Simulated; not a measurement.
# AsHgN3O6, PBE: a self-consistent calculation at fixed positions

Program: an electronic-structure code (development build), plane waves with its own PAW datasets. The cell is a known structure type with other elements put in, then strained and with its atoms displaced. It was generated, and needn't be a real material.

## Input

Lengths are in Å, energies in eV and positions fractional. Keys for the starting density, mixing and convergence are left out.

```yaml
crystal:
  lattice:
    - [5.263976, -0.009735, 0.031223]
    - [-0.009735, 5.438609, 0.010389]
    - [0.031223, 0.010389, 5.262093]
  atoms:
    - { symbol: As, position: [0.995562, 0.989435, 0.96041] }
    - { symbol: Hg, position: [0.531739, 0.496198, 0.51936] }
    - { symbol: "N", position: [0.013211, 0.499635, 0.510471] }
    - { symbol: "N", position: [0.50869, 0.008753, 0.51128] }
    - { symbol: "N", position: [0.521344, 0.486169, 0.994175] }
    - { symbol: O, position: [0.001267, 0.219934, 0.498088] }
    - { symbol: O, position: [0.015899, 0.750288, 0.509062] }
    - { symbol: O, position: [0.501566, 0.015695, 0.22198] }
    - { symbol: O, position: [0.497477, 0.024467, 0.766666] }
    - { symbol: O, position: [0.22238, 0.49954, 0.995859] }
    - { symbol: O, position: [0.756765, 0.507048, 0.002436] }
kpoints:
  mp_grid: { grid: [4, 4, 4], shift: [0.5, 0.0, 0.5] }
magnetization:
  spin_polarized: false
scf:
  occupations: { method: fermi_dirac }
  lower_state_search: "off"
hamiltonian:
  pseudopotentials: { kind: paw }
  xc: pbe
basis:
  ecutwfc: 420
```

## Result

- Free energy: -23197.4898 eV per cell, -2108.8627 eV per atom (its zero depends on the PAW datasets)
- Energy extrapolated to zero smearing: -23197.3071 eV per cell
- Valence electrons: 86
- k-points at the start of the run: 32
- Spin: not polarised

Electrons near each atom are the smooth valence density's integral over a sphere (radii in Å: As 1.40, Hg 1.40, N 1.02, O 0.95). The spheres may overlap, only waves up to 11 Å⁻¹ are summed, and the values aren't ionic charges.

| Atom | Electrons |
|---|---|
| As 1 | 13.26 |
| Hg 2 | 18.49 |
| N 3 | 4.98 |
| N 4 | 5.00 |
| N 5 | 5.27 |
| O 6 | 5.39 |
| O 7 | 5.59 |
| O 8 | 5.38 |
| O 9 | 5.61 |
| O 10 | 5.34 |
| O 11 | 5.81 |

Long-wave Fourier components of the smooth valence density, as its integral over the cell times exp(-iG·r), in electrons:

| h k l | d, Å | Re | Im |
|---|---|---|---|
| 0 1 0 | 5.439 | -7.49 | -1.26 |
| 1 0 0 | 5.264 | -6.82 | 3.47 |
| 0 0 1 | 5.262 | -7.14 | 6.17 |
| 1 -1 0 | 3.789 | 11.8 | -5.42 |
| 0 1 1 | 3.789 | 12.3 | 1.64 |
| 1 1 0 | 3.775 | 12.4 | 0.32 |
| 0 1 -1 | 3.774 | 12.7 | 0.15 |
| 1 0 1 | 3.744 | 11.4 | -0.43 |
| 1 0 -1 | 3.699 | 11.5 | -2.57 |
| 1 1 1 | 3.084 | 2.39 | 6.31 |
| 1 -1 1 | 3.083 | 5.25 | 4.92 |
| 1 -1 -1 | 3.066 | 3.38 | -2.43 |
| 1 1 -1 | 3.051 | 3.61 | -1.11 |
| 0 2 0 | 2.719 | 36.8 | -1.70 |

This state isn't known to be the ground state.
